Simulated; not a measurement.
# Sb8Pb2, a composed functional: a self-consistent calculation at fixed positions

Program: an electronic-structure code (development build), plane waves with its own PAW datasets. The cell is a known structure type with other elements put in, then strained and with its atoms displaced. It was generated, and needn't be a real material.

## Input

Lengths are in Å, energies in eV and positions fractional. Keys for the starting density, mixing and convergence are left out.

```yaml
crystal:
  lattice:
    - [6.16776, 0.021238, 0.031228]
    - [0.020994, 6.070193, 0.00425]
    - [-1.313551, 0.00154, 8.913145]
  atoms:
    - { symbol: Sb, position: [0.746333, 0.309196, 0.747249] }
    - { symbol: Sb, position: [0.218381, 0.785493, 0.749991] }
    - { symbol: Sb, position: [0.233286, 0.701939, 0.249029] }
    - { symbol: Sb, position: [0.743144, 0.189361, 0.242851] }
    - { symbol: Sb, position: [0.640571, 0.902503, 0.388142] }
    - { symbol: Sb, position: [0.383567, 0.398627, 0.10283] }
    - { symbol: Sb, position: [0.379121, 0.080775, 0.614013] }
    - { symbol: Sb, position: [0.599502, 0.591943, 0.87131] }
    - { symbol: Pb, position: [0.994352, 0.002375, 0.008161] }
    - { symbol: Pb, position: [0.001395, 0.532046, 0.495492] }
kpoints:
  mp_grid: { grid: [2, 2, 1], shift: [0, 0, 0] }
magnetization:
  spin_polarized: false
scf:
  occupations: { method: fermi_dirac }
hamiltonian:
  pseudopotentials: { kind: paw }
  xc:
    exchange: pbe
    correlation: pbe
    exx: { coeff: 0.158, omega: 0.179 }
basis:
  ecutwfc: 420
```

## Result

The hybrid ran on the mesh above. Its free energy and density were then corrected to a 3×3×2 mesh, by adding the change that a PBE run showed between the two meshes.

- Free energy: -75709.1027 eV per cell, -7570.9103 eV per atom (its zero depends on the PAW datasets)
- Valence electrons: 148
- k-points at the start of the run: 4
- Spin: not polarised

Electrons near each atom are the smooth valence density's integral over a sphere (radii in Å: Sb 1.40, Pb 1.40). The spheres may overlap, only waves up to 11 Å⁻¹ are summed, and the values aren't ionic charges.

| Atom | Electrons |
|---|---|
| Sb 1 | 13.42 |
| Sb 2 | 13.34 |
| Sb 3 | 13.25 |
| Sb 4 | 13.44 |
| Sb 5 | 13.32 |
| Sb 6 | 13.25 |
| Sb 7 | 13.24 |
| Sb 8 | 13.41 |
| Pb 9 | 11.95 |
| Pb 10 | 11.98 |

Long-wave Fourier components of the smooth valence density, as its integral over the cell times exp(-iG·r), in electrons:

| h k l | d, Å | Re | Im |
|---|---|---|---|
| 0 0 1 | 8.920 | 0.06 | 0.83 |
| 1 0 0 | 6.106 | -11.1 | 0.65 |
| 0 1 0 | 6.070 | 0.01 | 3.53 |
| 1 0 -1 | 5.406 | -2.91 | 0.34 |
| 0 1 1 | 5.021 | -9.32 | -8.37 |
| 0 1 -1 | 5.015 | -7.55 | -0.77 |
| 1 0 1 | 4.737 | -0.19 | -3.53 |
| 0 0 2 | 4.460 | -19.4 | -1.63 |
| 1 1 0 | 4.320 | 27.3 | 7.91 |
| 1 -1 0 | 4.290 | -24.0 | -3.38 |
| 1 1 -1 | 4.048 | 9.40 | -2.54 |
| 1 -1 -1 | 4.026 | 8.62 | 2.10 |
| 1 0 -2 | 3.870 | 39.2 | -1.50 |
| 1 1 1 | 3.746 | 66.7 | 2.13 |

This state isn't known to be the ground state.
